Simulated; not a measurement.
# Lu2I2O2, PBE0: a self-consistent calculation at fixed positions

Program: an electronic-structure code (development build), plane waves with its own PAW datasets. The cell matches entry 2216822 of the Crystallography Open Database, at 0.998 times its volume per atom.

## Input

Lengths are in Å, energies in eV and positions fractional. Keys for the starting density, mixing and convergence are left out.

```yaml
crystal:
  lattice:
    - [3.855884, 0.0, 0.0]
    - [0.0, 3.855884, 0.0]
    - [0.0, 0.0, 9.182771]
  atoms:
    - { symbol: Lu, position: [0.75, 0.75, 0.38386] }
    - { symbol: Lu, position: [0.25, 0.25, 0.61614] }
    - { symbol: I, position: [0.25, 0.25, 0.17918] }
    - { symbol: I, position: [0.75, 0.75, 0.82082] }
    - { symbol: O, position: [0.75, 0.25, 0.5] }
    - { symbol: O, position: [0.25, 0.75, 0.5] }
kpoints:
  mp_grid: { grid: [3, 3, 1], shift: [0, 0, 0] }
magnetization:
  spin_polarized: false
scf:
  occupations: { method: fermi_dirac, width: 0.0341 }
hamiltonian:
  pseudopotentials: { kind: paw }
  xc: pbe0
basis:
  ecutwfc: 420
```

## Result

The hybrid ran on the mesh above. Its free energy and density were then corrected to a 5×5×2 mesh, by adding the change that a PBE run showed between the two meshes.

- Free energy: -45639.5185 eV per cell, -7606.5864 eV per atom (its zero depends on the PAW datasets)
- Valence electrons: 96
- k-points at the start of the run: 3
- Spin: not polarised

Electrons near each atom are the smooth valence density's integral over a sphere (radii in Å: Lu 1.40, I 1.40, O 0.95). The spheres may overlap, only waves up to 11 Å⁻¹ are summed, and the values aren't ionic charges.

| Atom | Electrons |
|---|---|
| Lu 1 | 22.97 |
| Lu 2 | 22.97 |
| I 3 | 15.14 |
| I 4 | 15.14 |
| O 5 | 5.83 |
| O 6 | 5.83 |

Long-wave Fourier components of the smooth valence density, as its integral over the cell times exp(-iG·r), in electrons:

| h k l | d, Å | Re | Im |
|---|---|---|---|
| 0 0 1 | 9.183 | -33.3 | 0.00 |
| 0 0 2 | 4.591 | -1.25 | 0.00 |
| 0 1 1 | 3.555 | 3.98 | 0.00 |
| 0 1 -1 | 3.555 | -3.98 | 0.00 |
| 1 0 1 | 3.555 | 3.98 | 0.00 |
| 1 0 -1 | 3.555 | -3.98 | 0.00 |
| 0 0 3 | 3.061 | -9.09 | 0.00 |
| 0 1 2 | 2.953 | -49.3 | 0.00 |
| 0 1 -2 | 2.953 | 49.3 | 0.00 |
| 1 0 2 | 2.953 | -49.3 | 0.00 |
| 1 0 -2 | 2.953 | 49.3 | 0.00 |
| 1 1 0 | 2.727 | -42.3 | 0.00 |
| 1 -1 0 | 2.727 | 42.3 | 0.00 |
| 1 1 1 | 2.614 | 7.57 | 0.00 |

This state isn't known to be the ground state.
